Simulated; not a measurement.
# AgMn3, PBEsol: a self-consistent calculation at fixed positions

Program: an electronic-structure code (development build), plane waves with its own PAW datasets. The cell is a known structure type with other elements put in, at an estimated volume. It was generated, and needn't be a real material.

## Input

Lengths are in Å, energies in eV and positions fractional. Keys for the starting density, mixing and convergence are left out.

```yaml
crystal:
  lattice:
    - [4.31004062, 0.0, 0.0]
    - [0.0, 4.31004062, 0.0]
    - [0.0, 0.0, 3.76255475]
  atoms:
    - { symbol: Ag, position: [0.0, 0.0, 0.0] }
    - { symbol: Mn, position: [0.5, 0.5, 0.0], spin: 4.5, spin_axis: [1.0, 0.0, 0.0] }
    - { symbol: Mn, position: [0.0, 0.5, 0.5], spin: 4.5, spin_axis: [1.0, 0.0, 0.0] }
    - { symbol: Mn, position: [0.5, 0.0, 0.5], spin: 4.5, spin_axis: [1.0, 0.0, 0.0] }
kpoints:
  mp_grid: { grid: [4, 4, 5], shift: [0.0, 0.0, 0.0] }
magnetization:
  noncollinear: true
  spin_orbit: false
  spin_spiral: { q: [0.5, 0.0, 0.0] }
scf:
  occupations: { method: fermi_dirac }
hamiltonian:
  pseudopotentials: { kind: paw }
  xc: pbesol
basis:
  ecutwfc: 420
```

## Result

- Free energy: -19125.7164 eV per cell, -4781.4291 eV per atom (its zero depends on the PAW datasets)
- Energy extrapolated to zero smearing: -19125.6402 eV per cell
- Valence electrons: 64
- k-points at the start of the run: 27
- Spin: spinor wavefunctions

Electrons near each atom are the smooth valence density's integral over a sphere (radii in Å: Ag 1.40, Mn 1.40). The spheres may overlap, only waves up to 11 Å⁻¹ are summed, and the values aren't ionic charges. The spin moments are the program's own, under a smooth weight round each atom that overlaps its neighbours', so an atom can show some of a neighbour's spin and they needn't add up to the total. Each is in the spiral's frame at its atom.

| Atom | Electrons | Spin moment (x, y, z), μB |
|---|---|---|
| Ag 1 | 18.11 | 0.05, 0.00, 0.00 |
| Mn 2 | 14.03 | 3.43, 0.00, 0.00 |
| Mn 3 | 14.01 | 3.56, 0.00, 0.00 |
| Mn 4 | 14.02 | 3.50, 0.00, 0.00 |

Long-wave Fourier components of the smooth valence density, as its integral over the cell times exp(-iG·r), in electrons:

| h k l | d, Å | Re | Im |
|---|---|---|---|
| 0 1 0 | 4.310 | 3.08 | 0.00 |
| 1 0 0 | 4.310 | 3.06 | 0.00 |
| 0 0 1 | 3.763 | 2.83 | 0.00 |
| 1 1 0 | 3.048 | 2.35 | 0.00 |
| 1 -1 0 | 3.048 | 2.35 | 0.00 |
| 0 1 1 | 2.834 | 2.12 | 0.00 |
| 0 1 -1 | 2.834 | 2.12 | 0.00 |
| 1 0 1 | 2.834 | 2.14 | 0.00 |
| 1 0 -1 | 2.834 | 2.14 | 0.00 |
| 1 1 1 | 2.368 | 36.3 | 0.00 |
| 1 1 -1 | 2.368 | 36.3 | 0.00 |
| 1 -1 1 | 2.368 | 36.3 | 0.00 |
| 1 -1 -1 | 2.368 | 36.3 | 0.00 |
| 0 2 0 | 2.155 | 33.3 | 0.00 |

A later search on this cell and these settings reached a state 58 meV per atom lower, so the state above isn't the ground state.
